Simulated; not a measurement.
# Ir4Ho2, r2SCAN: a self-consistent calculation at fixed positions

Program: an electronic-structure code (development build), plane waves with its own PAW datasets. The cell matches entry 1537873 of the Crystallography Open Database, at 0.989 times its volume per atom.

## Input

Lengths are in Å, energies in eV and positions fractional. Keys for the starting density, mixing and convergence are left out.

```yaml
crystal:
  lattice:
    - [0.0, 3.73084519, 3.73084519]
    - [3.73084519, 0.0, 3.73084519]
    - [3.73084519, 3.73084519, 0.0]
  atoms:
    - { symbol: Ir, position: [0.625, 0.625, 0.625] }
    - { symbol: Ir, position: [0.125, 0.625, 0.625] }
    - { symbol: Ir, position: [0.625, 0.625, 0.125] }
    - { symbol: Ir, position: [0.625, 0.125, 0.625] }
    - { symbol: Ho, position: [0.0, 0.0, 0.0] }
    - { symbol: Ho, position: [0.25, 0.25, 0.25] }
kpoints:
  mp_grid: { grid: [4, 4, 4], shift: [0.0, 0.0, 0.0] }
magnetization:
  spin_polarized: false
scf:
  occupations: { method: fermi_dirac }
  lower_state_search: standard
hamiltonian:
  pseudopotentials: { kind: paw }
  xc: r2scan
basis:
  ecutwfc: 500
```

## Result

- Free energy: -70455.5488 eV per cell, -11742.5915 eV per atom (its zero depends on the PAW datasets)
- Energy extrapolated to zero smearing: -70455.1449 eV per cell
- Valence electrons: 110
- k-points at the start of the run: 36 (the crystal's symmetry wasn't imposed)
- Spin: not polarised

Electrons near each atom are the smooth valence density's integral over a sphere (radii in Å: Ir 1.40, Ho 1.40). The spheres may overlap, only waves up to 11 Å⁻¹ are summed, and the values aren't ionic charges.

| Atom | Electrons |
|---|---|
| Ir 1 | 16.26 |
| Ir 2 | 16.26 |
| Ir 3 | 16.26 |
| Ir 4 | 16.26 |
| Ho 5 | 19.03 |
| Ho 6 | 19.03 |

Long-wave Fourier components of the smooth valence density, as its integral over the cell times exp(-iG·r), in electrons:

| h k l | d, Å | Re | Im |
|---|---|---|---|
| 0 0 1 | 4.308 | -1.86 | 1.86 |
| 0 1 0 | 4.308 | -1.86 | 1.86 |
| 1 0 0 | 4.308 | -1.86 | 1.86 |
| 1 1 1 | 4.308 | -1.86 | -1.86 |
| 0 1 -1 | 2.638 | 24.4 | 0.00 |
| 1 0 -1 | 2.638 | 24.4 | 0.00 |
| 1 1 2 | 2.638 | 24.4 | 0.00 |
| 1 2 1 | 2.638 | 24.4 | 0.00 |
| 1 -1 0 | 2.638 | 24.4 | 0.00 |
| 2 1 1 | 2.638 | 24.4 | 0.00 |
| 0 1 2 | 2.250 | 20.5 | 20.5 |
| 0 2 1 | 2.250 | 20.5 | 20.5 |
| 1 0 2 | 2.250 | 20.5 | 20.5 |
| 1 1 -1 | 2.250 | 20.5 | -20.5 |

This state isn't known to be the ground state.
